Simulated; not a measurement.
# Rh2LuB2, PBE: a self-consistent calculation at fixed positions

Program: an electronic-structure code (development build), plane waves with its own PAW datasets. The cell is a known structure type with other elements put in, then strained and with its atoms displaced. It was generated, and needn't be a real material.

## Input

Lengths are in Å, energies in eV and positions fractional. Keys for the starting density, mixing and convergence are left out.

```yaml
crystal:
  lattice:
    - [0.007441, 3.726464, -0.006402]
    - [3.800605, 0.007441, 0.034218]
    - [1.861807, 1.874851, -4.590529]
  atoms:
    - { symbol: Rh, position: [0.722392, 0.269665, 0.511795] }
    - { symbol: Rh, position: [0.230991, 0.793541, 0.494602] }
    - { symbol: Lu, position: [0.952689, 0.022622, 0.997302] }
    - { symbol: B, position: [0.378823, 0.392725, 0.290548] }
    - { symbol: B, position: [0.683563, 0.687359, 0.68863] }
kpoints:
  mp_grid: { grid: [5, 5, 4], shift: [0.0, 0.5, 0.5] }
magnetization:
  spin_polarized: false
scf:
  occupations: { method: gaussian, width: 0.1267 }
  lower_state_search: "off"
hamiltonian:
  pseudopotentials: { kind: paw }
  xc: pbe
basis:
  ecutwfc: 420
```

## Result

- Free energy: -27852.6125 eV per cell, -5570.5225 eV per atom (its zero depends on the PAW datasets)
- Energy extrapolated to zero smearing: -27852.6077 eV per cell
- Valence electrons: 65
- k-points at the start of the run: 50
- Spin: not polarised

Electrons near each atom are the smooth valence density's integral over a sphere (radii in Å: Rh 1.40, Lu 1.40, B 1.15). The spheres may overlap, only waves up to 11 Å⁻¹ are summed, and the values aren't ionic charges.

| Atom | Electrons |
|---|---|
| Rh 1 | 17.01 |
| Rh 2 | 17.03 |
| Lu 3 | 22.93 |
| B 4 | 3.07 |
| B 5 | 3.28 |

Long-wave Fourier components of the smooth valence density, as its integral over the cell times exp(-iG·r), in electrons:

| h k l | d, Å | Re | Im |
|---|---|---|---|
| 0 0 1 | 4.604 | -8.13 | 0.83 |
| 0 1 0 | 3.535 | 18.3 | -2.49 |
| 0 1 1 | 3.490 | 16.1 | -1.85 |
| 1 0 1 | 3.458 | 15.0 | 5.93 |
| 1 0 0 | 3.450 | 15.2 | 5.74 |
| 1 1 1 | 2.666 | -1.38 | 3.22 |
| 1 -1 0 | 2.655 | -1.37 | 0.36 |
| 0 1 -1 | 2.409 | 14.0 | -2.48 |
| 1 0 2 | 2.373 | 16.8 | 4.79 |
| 0 1 2 | 2.367 | 15.6 | -1.64 |
| 1 0 -1 | 2.365 | 16.9 | 3.84 |
| 1 1 0 | 2.317 | 30.0 | 1.62 |
| 1 -1 1 | 2.315 | 27.8 | 11.5 |
| 0 0 2 | 2.302 | 28.9 | -0.35 |

This state isn't known to be the ground state.
